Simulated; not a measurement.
# Li4O8Ti2, r2SCAN: a self-consistent calculation at fixed positions

Program: an electronic-structure code (development build), plane waves with its own PAW datasets. The cell is a known structure type with other elements put in, at an estimated volume. It was generated, and needn't be a real material.

## Input

Lengths are in Å, energies in eV and positions fractional. Keys for the starting density, mixing and convergence are left out.

```yaml
crystal:
  lattice:
    - [4.884925, 2.977745, 0.0]
    - [4.884925, -2.977745, 0.0]
    - [0.049134, 0.0, -5.000509]
  atoms:
    - { symbol: Li, position: [0.188, 0.464, 0.805] }
    - { symbol: Li, position: [0.536, 0.812, 0.695] }
    - { symbol: Li, position: [0.812, 0.536, 0.195] }
    - { symbol: Li, position: [0.464, 0.188, 0.305] }
    - { symbol: O, position: [0.484, 0.236, 0.621] }
    - { symbol: O, position: [0.764, 0.516, 0.879] }
    - { symbol: O, position: [0.516, 0.764, 0.379] }
    - { symbol: O, position: [0.236, 0.484, 0.121] }
    - { symbol: O, position: [0.031, 0.191, 0.437] }
    - { symbol: O, position: [0.809, 0.969, 0.063] }
    - { symbol: O, position: [0.969, 0.809, 0.563] }
    - { symbol: O, position: [0.191, 0.031, 0.937] }
    - { symbol: Ti, position: [0.8298, 0.1702, 0.75] }
    - { symbol: Ti, position: [0.1702, 0.8298, 0.25] }
kpoints:
  mp_grid: { grid: [4, 4, 4], shift: [0.5, 0.5, 0.0] }
magnetization:
  spin_polarized: false
scf:
  occupations: { method: gaussian, width: 0.137 }
  lower_state_search: "off"
hamiltonian:
  pseudopotentials: { kind: paw }
  xc: r2scan
basis:
  ecutwfc: 500
```

## Result

- Free energy: -10382.6074 eV per cell, -741.6148 eV per atom (its zero depends on the PAW datasets)
- Energy extrapolated to zero smearing: -10382.5218 eV per cell
- Valence electrons: 84
- k-points at the start of the run: 22
- Spin: not polarised

Electrons near each atom are the smooth valence density's integral over a sphere (radii in Å: Li 1.40, O 0.95, Ti 1.40). The spheres may overlap, only waves up to 11 Å⁻¹ are summed, and the values aren't ionic charges.

| Atom | Electrons |
|---|---|
| Li 1 | 4.37 |
| Li 2 | 4.37 |
| Li 3 | 4.37 |
| Li 4 | 4.37 |
| O 5 | 5.63 |
| O 6 | 5.63 |
| O 7 | 5.63 |
| O 8 | 5.63 |
| O 9 | 5.57 |
| O 10 | 5.57 |
| O 11 | 5.57 |
| O 12 | 5.57 |
| Ti 13 | 11.66 |
| Ti 14 | 11.66 |

Long-wave Fourier components of the smooth valence density, as its integral over the cell times exp(-iG·r), in electrons:

| h k l | d, Å | Re | Im |
|---|---|---|---|
| 0 1 0 | 5.085 | 11.0 | 0.00 |
| 1 0 0 | 5.085 | 11.0 | 0.00 |
| 1 1 0 | 4.885 | 13.0 | 0.00 |
| 0 1 1 | 3.575 | 10.6 | 0.00 |
| 1 0 1 | 3.575 | -10.6 | 0.00 |
| 0 1 -1 | 3.556 | -18.8 | 0.00 |
| 1 0 -1 | 3.556 | 18.8 | 0.00 |
| 1 -1 0 | 2.978 | 0.98 | 0.00 |
| 1 2 0 | 2.857 | 14.7 | 0.00 |
| 2 1 0 | 2.857 | 14.7 | 0.00 |
| 1 -1 1 | 2.558 | -0.79 | 0.00 |
| 1 -1 -1 | 2.558 | 0.79 | 0.00 |
| 0 2 0 | 2.543 | -4.62 | 0.00 |
| 2 0 0 | 2.543 | -4.62 | 0.00 |

This state isn't known to be the ground state.
